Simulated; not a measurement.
# N2Ti2I2, PBE with spin-orbit coupling: a self-consistent calculation at fixed positions

Program: an electronic-structure code (development build), plane waves with its own PAW datasets. The cell is strained, with displaced atoms. It was generated, and needn't be a real material.

## Input

Lengths are in Å, energies in eV and positions fractional. Keys for the starting density, mixing and convergence are left out.

```yaml
crystal:
  lattice:
    - [3.944606, 0.014312, 0.047049]
    - [0.012765, 3.537004, 0.012941]
    - [0.106907, 0.032969, 9.011528]
  atoms:
    - { symbol: "N", position: [0.029862, 0.000683, 0.963615] }
    - { symbol: "N", position: [0.495775, 0.503834, 0.024726] }
    - { symbol: Ti, position: [0.001078, 0.505299, 0.091174], spin: 1, spin_axis: [0.01186, 0.00366, 0.99992] }
    - { symbol: Ti, position: [0.499317, 0.993673, 0.918496], spin: 1, spin_axis: [0.01186, 0.00366, 0.99992] }
    - { symbol: I, position: [0.998187, 0.982856, 0.328524] }
    - { symbol: I, position: [0.501137, 0.492026, 0.679047] }
kpoints:
  mp_grid: { grid: [5, 5, 2], shift: [0.0, 0.5, 0.0] }
magnetization:
  noncollinear: true
  spin_orbit: true
scf:
  occupations: { method: fermi_dirac, width: 0.0179 }
hamiltonian:
  pseudopotentials: { kind: paw_fr }
  xc: pbe
basis:
  ecutwfc: 420
```

## Result

- Free energy: -20806.0047 eV per cell, -3467.6674 eV per atom (its zero depends on the PAW datasets)
- Energy extrapolated to zero smearing: -20806.0047 eV per cell
- Valence electrons: 68
- k-points at the start of the run: 50
- Spin: spinor wavefunctions, with every site's spin moment under 0.01 μB

Electrons near each atom are the smooth valence density's integral over a sphere (radii in Å: N 1.02, Ti 1.40, I 1.40). The spheres may overlap, only waves up to 11 Å⁻¹ are summed, and the values aren't ionic charges.

| Atom | Electrons |
|---|---|
| N 1 | 4.94 |
| N 2 | 4.96 |
| Ti 3 | 11.22 |
| Ti 4 | 11.58 |
| I 5 | 15.15 |
| I 6 | 15.16 |

Long-wave Fourier components of the smooth valence density, as its integral over the cell times exp(-iG·r), in electrons:

| h k l | d, Å | Re | Im |
|---|---|---|---|
| 0 0 1 | 9.009 | 14.1 | 0.15 |
| 0 0 2 | 4.505 | 0.90 | 0.79 |
| 1 0 0 | 3.944 | -0.10 | -0.77 |
| 1 0 1 | 3.645 | -0.70 | -28.9 |
| 1 0 -1 | 3.582 | -1.06 | 26.5 |
| 0 1 0 | 3.537 | -0.05 | 1.34 |
| 0 1 1 | 3.300 | 1.32 | -9.87 |
| 0 1 -1 | 3.284 | -1.78 | 10.3 |
| 0 0 3 | 3.003 | 25.0 | -0.69 |
| 1 0 2 | 3.003 | -0.06 | 5.25 |
| 1 0 -2 | 2.933 | -0.48 | -6.72 |
| 0 1 2 | 2.792 | 0.09 | 29.7 |
| 0 1 -2 | 2.772 | 2.48 | -29.4 |
| 1 1 0 | 2.642 | 11.1 | 0.83 |

This state isn't known to be the ground state.
